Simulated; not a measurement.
# TiS2, a composed functional: a self-consistent calculation at fixed positions

Program: an electronic-structure code (development build), plane waves with its own PAW datasets. The cell is strained, with displaced atoms. It was generated, and needn't be a real material.

## Input

Lengths are in Å, energies in eV and positions fractional. Keys for the starting density, mixing and convergence are left out.

```yaml
crystal:
  lattice:
    - [2.924324, 1.699526, 0.009004]
    - [2.926747, -1.703706, 0.003475]
    - [1.054044, -0.019763, -11.698268]
  atoms:
    - { symbol: Ti, position: [0.014069, 0.939559, 0.00042] }
    - { symbol: S, position: [0.623554, 0.75325, 0.876953] }
    - { symbol: S, position: [0.314445, 0.302692, 0.129794] }
kpoints:
  mp_grid: { grid: [6, 6, 2], shift: [0.5, 0.5, 0.5] }
magnetization:
  spin_polarized: false
scf:
  occupations: { method: fermi_dirac, width: 0.0405 }
  lower_state_search: "off"
hamiltonian:
  pseudopotentials: { kind: paw }
  xc: { exchange: slater, correlation: pbe }
basis:
  ecutwfc: 420
```

## Result

- Free energy: -4136.5010 eV per cell, -1378.8337 eV per atom (its zero depends on the PAW datasets)
- Energy extrapolated to zero smearing: -4136.5010 eV per cell
- Valence electrons: 24
- k-points at the start of the run: 36
- Spin: not polarised

Electrons near each atom are the smooth valence density's integral over a sphere (radii in Å: Ti 1.40, S 1.32). The spheres may overlap, only waves up to 11 Å⁻¹ are summed, and the values aren't ionic charges.

| Atom | Electrons |
|---|---|
| Ti 1 | 11.14 |
| S 2 | 5.31 |
| S 3 | 5.23 |

Long-wave Fourier components of the smooth valence density, as its integral over the cell times exp(-iG·r), in electrons:

| h k l | d, Å | Re | Im |
|---|---|---|---|
| 0 0 1 | 11.700 | 19.4 | -0.21 |
| 0 0 2 | 5.850 | 10.0 | -0.06 |
| 0 0 3 | 3.900 | 3.38 | 0.26 |
| 0 1 0 | 2.940 | 5.82 | 2.83 |
| 1 0 0 | 2.938 | 4.30 | -1.19 |
| 0 0 4 | 2.925 | 2.14 | 0.34 |
| 1 1 0 | 2.914 | 3.19 | 1.97 |
| 1 1 1 | 2.888 | 6.56 | 2.00 |
| 0 1 1 | 2.884 | 2.69 | 3.39 |
| 1 0 1 | 2.877 | 2.30 | -1.47 |
| 1 0 -1 | 2.822 | 7.61 | -0.42 |
| 0 1 -1 | 2.821 | 9.01 | 2.17 |
| 1 1 -1 | 2.772 | 2.02 | 1.79 |
| 1 1 2 | 2.705 | 9.20 | 1.79 |

This state isn't known to be the ground state.
